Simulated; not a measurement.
# HoSi2Os2, PBE: a self-consistent calculation at fixed positions

Program: an electronic-structure code (development build), plane waves with its own PAW datasets. The cell is a known structure type with other elements put in, then strained and with its atoms displaced. It was generated, and needn't be a real material.

## Input

Lengths are in Å, energies in eV and positions fractional. Keys for the starting density, mixing and convergence are left out.

```yaml
crystal:
  lattice:
    - [0.015398, 4.18069, -0.010728]
    - [4.160728, 0.015398, 0.002231]
    - [2.085461, 2.110558, -4.852851]
  atoms:
    - { symbol: Ho, position: [0.002065, 0.986936, 0.998637] }
    - { symbol: Si, position: [0.384828, 0.377439, 0.251213] }
    - { symbol: Si, position: [0.628412, 0.636091, 0.764617] }
    - { symbol: Os, position: [0.751515, 0.261282, 0.504568] }
    - { symbol: Os, position: [0.273132, 0.753325, 0.488041] }
kpoints:
  mp_grid: { grid: [5, 5, 4], shift: [0.5, 0.0, 0.5] }
magnetization:
  spin_polarized: false
scf:
  occupations: { method: fermi_dirac }
  lower_state_search: "off"
hamiltonian:
  pseudopotentials: { kind: paw }
  xc: pbe
basis:
  ecutwfc: 420
```

## Result

- Free energy: -35360.7283 eV per cell, -7072.1457 eV per atom (its zero depends on the PAW datasets)
- Energy extrapolated to zero smearing: -35360.3560 eV per cell
- Valence electrons: 61
- k-points at the start of the run: 50
- Spin: not polarised

Electrons near each atom are the smooth valence density's integral over a sphere (radii in Å: Ho 1.40, Si 1.40, Os 1.40). The spheres may overlap, only waves up to 11 Å⁻¹ are summed, and the values aren't ionic charges.

| Atom | Electrons |
|---|---|
| Ho 1 | 18.96 |
| Si 2 | 4.15 |
| Si 3 | 3.96 |
| Os 4 | 15.05 |
| Os 5 | 15.05 |

Long-wave Fourier components of the smooth valence density, as its integral over the cell times exp(-iG·r), in electrons:

| h k l | d, Å | Re | Im |
|---|---|---|---|
| 0 0 1 | 4.849 | -8.03 | -0.47 |
| 1 0 1 | 3.846 | 13.4 | 0.17 |
| 1 0 0 | 3.832 | 11.5 | 0.03 |
| 0 1 0 | 3.825 | 12.5 | 1.43 |
| 0 1 1 | 3.822 | 14.5 | 1.65 |
| 1 1 1 | 2.960 | -2.37 | 2.56 |
| 1 -1 0 | 2.938 | -2.34 | -0.70 |
| 1 0 2 | 2.564 | 13.4 | -0.08 |
| 0 1 -1 | 2.554 | 12.4 | 0.91 |
| 0 1 2 | 2.551 | 10.8 | 1.07 |
| 1 0 -1 | 2.551 | 14.6 | -0.44 |
| 1 1 2 | 2.530 | 26.7 | -0.13 |
| 1 1 0 | 2.523 | 26.5 | -0.98 |
| 1 -1 1 | 2.518 | 26.5 | -1.16 |

This state isn't known to be the ground state.
